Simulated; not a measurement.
# Hg2O2CaAs2, BLYP: a self-consistent calculation at fixed positions

Program: an electronic-structure code (development build), plane waves with its own PAW datasets. The cell is a known structure type with other elements put in, at an estimated volume. It was generated, and needn't be a real material.

## Input

Lengths are in Å, energies in eV and positions fractional. Keys for the starting density, mixing and convergence are left out.

```yaml
crystal:
  lattice:
    - [2.80019, 4.85007, 0.0]
    - [-2.80019, 4.85007, 0.0]
    - [0.0, 0.0, 8.292455]
  atoms:
    - { symbol: Hg, position: [0.6667, 0.6666, 0.7] }
    - { symbol: Hg, position: [0.3333, 0.3334, 0.3] }
    - { symbol: O, position: [0.6667, 0.6666, 0.45] }
    - { symbol: O, position: [0.3333, 0.3334, 0.55] }
    - { symbol: Ca, position: [0.0, 0.0, 0.0] }
    - { symbol: As, position: [0.6667, 0.6666, 0.25] }
    - { symbol: As, position: [0.3333, 0.3334, 0.75] }
kpoints:
  mp_grid: { grid: [4, 4, 2], shift: [0.0, 0.0, 0.0] }
magnetization:
  spin_polarized: false
scf:
  occupations: { method: fermi_dirac, width: 0.0245 }
  lower_state_search: "off"
hamiltonian:
  pseudopotentials: { kind: paw }
  xc: blyp
basis:
  ecutwfc: 420
```

## Result

- Free energy: -40372.9120 eV per cell, -5767.5589 eV per atom (its zero depends on the PAW datasets)
- Energy extrapolated to zero smearing: -40372.9028 eV per cell
- Valence electrons: 92
- k-points at the start of the run: 14
- Spin: not polarised

Electrons near each atom are the smooth valence density's integral over a sphere (radii in Å: Hg 1.40, O 0.95, Ca 1.40, As 1.40). The spheres may overlap, only waves up to 11 Å⁻¹ are summed, and the values aren't ionic charges.

| Atom | Electrons |
|---|---|
| Hg 1 | 18.54 |
| Hg 2 | 18.54 |
| O 3 | 5.78 |
| O 4 | 5.78 |
| Ca 5 | 8.20 |
| As 6 | 14.52 |
| As 7 | 14.52 |

Long-wave Fourier components of the smooth valence density, as its integral over the cell times exp(-iG·r), in electrons:

| h k l | d, Å | Re | Im |
|---|---|---|---|
| 0 0 1 | 8.293 | -13.8 | 0.00 |
| 0 1 0 | 4.850 | -27.1 | 0.00 |
| 1 0 0 | 4.850 | -27.1 | 0.00 |
| 1 1 0 | 4.850 | -27.1 | 0.00 |
| 0 1 1 | 4.187 | 14.3 | 0.00 |
| 0 1 -1 | 4.187 | 18.7 | 0.00 |
| 1 0 1 | 4.187 | 14.2 | 0.00 |
| 1 0 -1 | 4.187 | 18.7 | 0.00 |
| 1 1 1 | 4.187 | 18.7 | 0.00 |
| 1 1 -1 | 4.187 | 14.2 | 0.00 |
| 0 0 2 | 4.146 | -33.5 | 0.00 |
| 0 1 2 | 3.152 | 31.4 | 0.00 |
| 0 1 -2 | 3.152 | 14.4 | 0.00 |
| 1 0 2 | 3.152 | 31.4 | 0.00 |

This state isn't known to be the ground state.
